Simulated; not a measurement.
# Co3NP, HSE06: a self-consistent calculation at fixed positions

Program: an electronic-structure code (development build), plane waves with its own PAW datasets. The cell is a known structure type with other elements put in, at an estimated volume. It was generated, and needn't be a real material.

## Input

Lengths are in Å, energies in eV and positions fractional. Keys for the starting density, mixing and convergence are left out.

```yaml
crystal:
  lattice:
    - [3.91794662, 0.0, 0.0]
    - [0.0, 3.91794662, 0.0]
    - [0.0, 0.0, 3.91794662]
  atoms:
    - { symbol: Co, position: [0.0, 0.5, 0.5], spin: 3.0 }
    - { symbol: Co, position: [0.5, 0.0, 0.5], spin: -3.0 }
    - { symbol: Co, position: [0.5, 0.5, 0.0], spin: 3.0 }
    - { symbol: "N", position: [0.5, 0.5, 0.5] }
    - { symbol: P, position: [0.0, 0.0, 0.0] }
kpoints:
  mp_grid: { grid: [5, 5, 5], shift: [0, 0, 0] }
magnetization:
  spin_polarized: true
scf:
  occupations: { method: gaussian, width: 0.195 }
hamiltonian:
  pseudopotentials: { kind: paw }
  xc: hse06
basis:
  ecutwfc: 420
```

## Result

- Free energy: -16512.2964 eV per cell, -3302.4593 eV per atom (its zero depends on the PAW datasets)
- Energy extrapolated to zero smearing: -16512.2943 eV per cell
- Valence electrons: 61
- k-points at the start of the run: 18
- Spin: collinear
- Total spin moment of the cell: about 2.9 μB

Electrons near each atom are the smooth valence density's integral over a sphere (radii in Å: Co 1.39, N 1.02, P 1.39). The spheres may overlap, only waves up to 11 Å⁻¹ are summed, and the values aren't ionic charges. The spin moments are the program's own, from other spheres that don't overlap.

| Atom | Electrons | Spin moment, μB |
|---|---|---|
| Co 1 | 16.68 | 2.36 |
| Co 2 | 16.71 | -2.18 |
| Co 3 | 16.68 | 2.30 |
| N 4 | 5.17 | 0.09 |
| P 5 | 4.52 | 0.12 |

Long-wave Fourier components of the smooth valence density, as its integral over the cell times exp(-iG·r), in electrons:

| h k l | d, Å | Re | Im |
|---|---|---|---|
| 0 0 1 | 3.918 | -15.2 | 0.00 |
| 0 1 0 | 3.918 | -15.2 | 0.00 |
| 1 0 0 | 3.918 | -15.2 | 0.00 |
| 0 1 1 | 2.770 | -7.32 | 0.00 |
| 0 1 -1 | 2.770 | -7.33 | 0.00 |
| 1 0 1 | 2.770 | -7.27 | 0.00 |
| 1 0 -1 | 2.770 | -7.27 | 0.00 |
| 1 1 0 | 2.770 | -7.34 | 0.00 |
| 1 -1 0 | 2.770 | -7.29 | 0.00 |
| 1 1 1 | 2.262 | 29.7 | 0.00 |
| 1 1 -1 | 2.262 | 29.7 | 0.00 |
| 1 -1 1 | 2.262 | 29.7 | 0.00 |
| 1 -1 -1 | 2.262 | 29.7 | 0.00 |
| 0 0 2 | 1.959 | 30.5 | 0.00 |

This state isn't known to be the ground state. A hybrid can settle in a wrong state on a partly filled d or f shell, so these values are doubtful.
